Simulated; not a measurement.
# Sn2Pb2Ag2, PBE: a self-consistent calculation at fixed positions

Program: an electronic-structure code (development build), plane waves with its own PAW datasets. The cell is a known structure type with other elements put in, at an estimated volume. It was generated, and needn't be a real material.

## Input

Lengths are in Å, energies in eV and positions fractional. Keys for the starting density, mixing and convergence are left out.

```yaml
crystal:
  lattice:
    - [4.823098, 0.0, 0.0]
    - [-2.411549, 4.176928, 0.0]
    - [0.0, 0.0, 7.52549]
  atoms:
    - { symbol: Sn, position: [0.3333, 0.6667, 0.279] }
    - { symbol: Sn, position: [0.6666, 0.3333, 0.779] }
    - { symbol: Pb, position: [0.0, 0.0, 0.0] }
    - { symbol: Pb, position: [0.0, 0.0, 0.5] }
    - { symbol: Ag, position: [0.3333, 0.6667, 0.685] }
    - { symbol: Ag, position: [0.6666, 0.3333, 0.185] }
kpoints:
  mp_grid: { grid: [4, 4, 3], shift: [0.0, 0.0, 0.5] }
magnetization:
  spin_polarized: false
scf:
  occupations: { method: cold, width: 0.0521 }
  lower_state_search: "off"
hamiltonian:
  pseudopotentials: { kind: paw }
  xc: pbe
basis:
  ecutwfc: 420
```

## Result

- Free energy: -51041.7492 eV per cell, -8506.9582 eV per atom (its zero depends on the PAW datasets)
- Energy extrapolated to zero smearing: -51041.7489 eV per cell
- Valence electrons: 94
- k-points at the start of the run: 17
- Spin: not polarised

Electrons near each atom are the smooth valence density's integral over a sphere (radii in Å: Sn 1.40, Pb 1.40, Ag 1.40). The spheres may overlap, only waves up to 11 Å⁻¹ are summed, and the values aren't ionic charges.

| Atom | Electrons |
|---|---|
| Sn 1 | 12.20 |
| Sn 2 | 12.20 |
| Pb 3 | 11.96 |
| Pb 4 | 11.96 |
| Ag 5 | 18.07 |
| Ag 6 | 18.07 |

Long-wave Fourier components of the smooth valence density, as its integral over the cell times exp(-iG·r), in electrons:

| h k l | d, Å | Re | Im |
|---|---|---|---|
| 0 1 0 | 4.177 | -5.86 | 0.00 |
| 1 0 0 | 4.177 | -5.87 | -0.01 |
| 1 -1 0 | 4.177 | -5.87 | -0.01 |
| 0 0 2 | 3.763 | -19.6 | -14.2 |
| 0 1 1 | 3.652 | -6.60 | -12.8 |
| 0 1 -1 | 3.652 | 6.60 | -12.8 |
| 1 0 1 | 3.652 | 6.59 | 12.8 |
| 1 0 -1 | 3.652 | -6.60 | 12.8 |
| 1 -1 1 | 3.652 | -6.59 | -12.8 |
| 1 -1 -1 | 3.652 | 6.60 | -12.8 |
| 0 1 2 | 2.796 | 29.0 | 5.99 |
| 0 1 -2 | 2.796 | 29.0 | -5.99 |
| 1 0 2 | 2.796 | 29.0 | 6.00 |
| 1 0 -2 | 2.796 | 29.1 | -5.99 |

This state isn't known to be the ground state.
